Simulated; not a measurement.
# Au6Si3, a composed functional: a self-consistent calculation at fixed positions

Program: an electronic-structure code (development build), plane waves with its own PAW datasets. The cell is a known structure type with other elements put in, then strained and with its atoms displaced. It was generated, and needn't be a real material.

## Input

Lengths are in Å, energies in eV and positions fractional. Keys for the starting density, mixing and convergence are left out.

```yaml
crystal:
  lattice:
    - [3.362174, 5.912671, 0.054739]
    - [-3.363104, 5.913208, 0.018013]
    - [0.019409, 0.022198, 3.670626]
  atoms:
    - { symbol: Au, position: [0.277955, 0.727803, 0.039205] }
    - { symbol: Au, position: [0.726404, 0.9998, 0.001237] }
    - { symbol: Au, position: [0.971885, 0.255807, 0.938624] }
    - { symbol: Au, position: [0.591694, 0.368635, 0.558347] }
    - { symbol: Au, position: [0.368637, 0.989596, 0.529508] }
    - { symbol: Au, position: [0.9979, 0.592589, 0.491969] }
    - { symbol: Si, position: [0.356785, 0.343009, 0.087501] }
    - { symbol: Si, position: [0.687758, 0.687829, 0.994045] }
    - { symbol: Si, position: [0.014109, 0.95645, 0.427494] }
kpoints:
  mp_grid: { grid: [2, 2, 4], shift: [0, 0, 0] }
magnetization:
  spin_polarized: false
scf:
  occupations: { method: cold, width: 0.088 }
hamiltonian:
  pseudopotentials: { kind: paw }
  xc:
    exchange: pbe
    correlation: pbe
    exx: [{ coeff: 0.394, omega: 0.996 }, { coeff: 0.053 }]
basis:
  ecutwfc: 420
```

## Result

The hybrid ran on the mesh above. Its free energy and density were then corrected to a 3×3×5 mesh, by adding the change that a PBE run showed between the two meshes.

- Free energy: -80821.6024 eV per cell, -8980.1780 eV per atom (its zero depends on the PAW datasets)
- Valence electrons: 126
- k-points at the start of the run: 12
- Spin: not polarised

Electrons near each atom are the smooth valence density's integral over a sphere (radii in Å: Au 1.40, Si 1.40). The spheres may overlap, only waves up to 11 Å⁻¹ are summed, and the values aren't ionic charges.

| Atom | Electrons |
|---|---|
| Au 1 | 18.25 |
| Au 2 | 18.26 |
| Au 3 | 18.00 |
| Au 4 | 18.06 |
| Au 5 | 17.94 |
| Au 6 | 18.01 |
| Si 7 | 3.62 |
| Si 8 | 3.57 |
| Si 9 | 3.96 |

Long-wave Fourier components of the smooth valence density, as its integral over the cell times exp(-iG·r), in electrons:

| h k l | d, Å | Re | Im |
|---|---|---|---|
| 1 1 0 | 5.913 | 7.94 | 0.70 |
| 0 1 0 | 5.846 | 5.16 | -1.11 |
| 1 0 0 | 5.845 | 2.36 | 0.19 |
| 0 0 1 | 3.670 | 1.21 | 6.83 |
| 1 2 0 | 3.401 | -20.6 | -9.81 |
| 2 1 0 | 3.400 | -32.1 | -5.90 |
| 1 -1 0 | 3.362 | -30.5 | -0.12 |
| 1 1 1 | 3.135 | 22.3 | 0.95 |
| 1 0 1 | 3.130 | 5.77 | 4.32 |
| 0 1 -1 | 3.113 | 3.49 | 1.51 |
| 0 1 1 | 3.104 | 24.4 | 1.02 |
| 1 1 -1 | 3.101 | 9.85 | -0.32 |
| 1 0 -1 | 3.087 | 15.5 | 6.07 |
| 2 2 0 | 2.956 | 2.05 | -0.30 |

This state isn't known to be the ground state.
